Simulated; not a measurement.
# IrRbTe6, PBE: a self-consistent calculation at fixed positions

Program: an electronic-structure code (development build), plane waves with its own PAW datasets. The cell is a known structure type with other elements put in, then strained and with its atoms displaced. It was generated, and needn't be a real material.

## Input

Lengths are in Å, energies in eV and positions fractional. Keys for the starting density, mixing and convergence are left out.

```yaml
crystal:
  lattice:
    - [4.716487, 2.702073, 3.234581]
    - [-4.824246, 2.798837, 3.310674]
    - [0.029921, -5.432241, 3.214483]
  atoms:
    - { symbol: Ir, position: [0.994226, 0.999994, 0.002506] }
    - { symbol: Rb, position: [0.506578, 0.501687, 0.499085] }
    - { symbol: Te, position: [0.713787, 0.784005, 0.105894] }
    - { symbol: Te, position: [0.100029, 0.715183, 0.784441] }
    - { symbol: Te, position: [0.78995, 0.105023, 0.718449] }
    - { symbol: Te, position: [0.283534, 0.209986, 0.897555] }
    - { symbol: Te, position: [0.896663, 0.2796, 0.21148] }
    - { symbol: Te, position: [0.208358, 0.901401, 0.283227] }
kpoints:
  mp_grid: { grid: [3, 3, 3], shift: [0.0, 0.0, 0.0] }
magnetization:
  spin_polarized: false
scf:
  occupations: { method: fermi_dirac }
  lower_state_search: "off"
hamiltonian:
  pseudopotentials: { kind: paw }
  xc: pbe
basis:
  ecutwfc: 420
```

## Result

- Free energy: -57077.1481 eV per cell, -7134.6435 eV per atom (its zero depends on the PAW datasets)
- Energy extrapolated to zero smearing: -57077.0335 eV per cell
- Valence electrons: 122
- k-points at the start of the run: 14
- Spin: not polarised

Electrons near each atom are the smooth valence density's integral over a sphere (radii in Å: Ir 1.40, Rb 1.40, Te 1.40). The spheres may overlap, only waves up to 11 Å⁻¹ are summed, and the values aren't ionic charges.

| Atom | Electrons |
|---|---|
| Ir 1 | 17.49 |
| Rb 2 | 7.47 |
| Te 3 | 14.23 |
| Te 4 | 14.18 |
| Te 5 | 14.24 |
| Te 6 | 14.20 |
| Te 7 | 14.27 |
| Te 8 | 14.24 |

Long-wave Fourier components of the smooth valence density, as its integral over the cell times exp(-iG·r), in electrons:

| h k l | d, Å | Re | Im |
|---|---|---|---|
| 0 1 0 | 6.394 | 30.8 | -0.34 |
| 1 0 0 | 6.244 | 30.8 | 1.06 |
| 0 0 1 | 6.227 | 30.3 | -0.41 |
| 0 1 -1 | 4.776 | 13.6 | 0.17 |
| 1 -1 0 | 4.769 | 14.3 | -0.07 |
| 1 0 -1 | 4.694 | 12.9 | 0.29 |
| 1 1 0 | 4.216 | 23.3 | -0.49 |
| 0 1 1 | 4.201 | 23.1 | -1.02 |
| 1 0 1 | 4.170 | 22.8 | 0.45 |
| 1 -1 1 | 3.796 | 20.7 | -0.38 |
| 1 1 -1 | 3.791 | 20.8 | 0.46 |
| 1 -1 -1 | 3.776 | 20.3 | 1.85 |
| 1 1 1 | 3.253 | -40.4 | -0.12 |
| 0 2 0 | 3.197 | -15.1 | -1.59 |

This state isn't known to be the ground state.
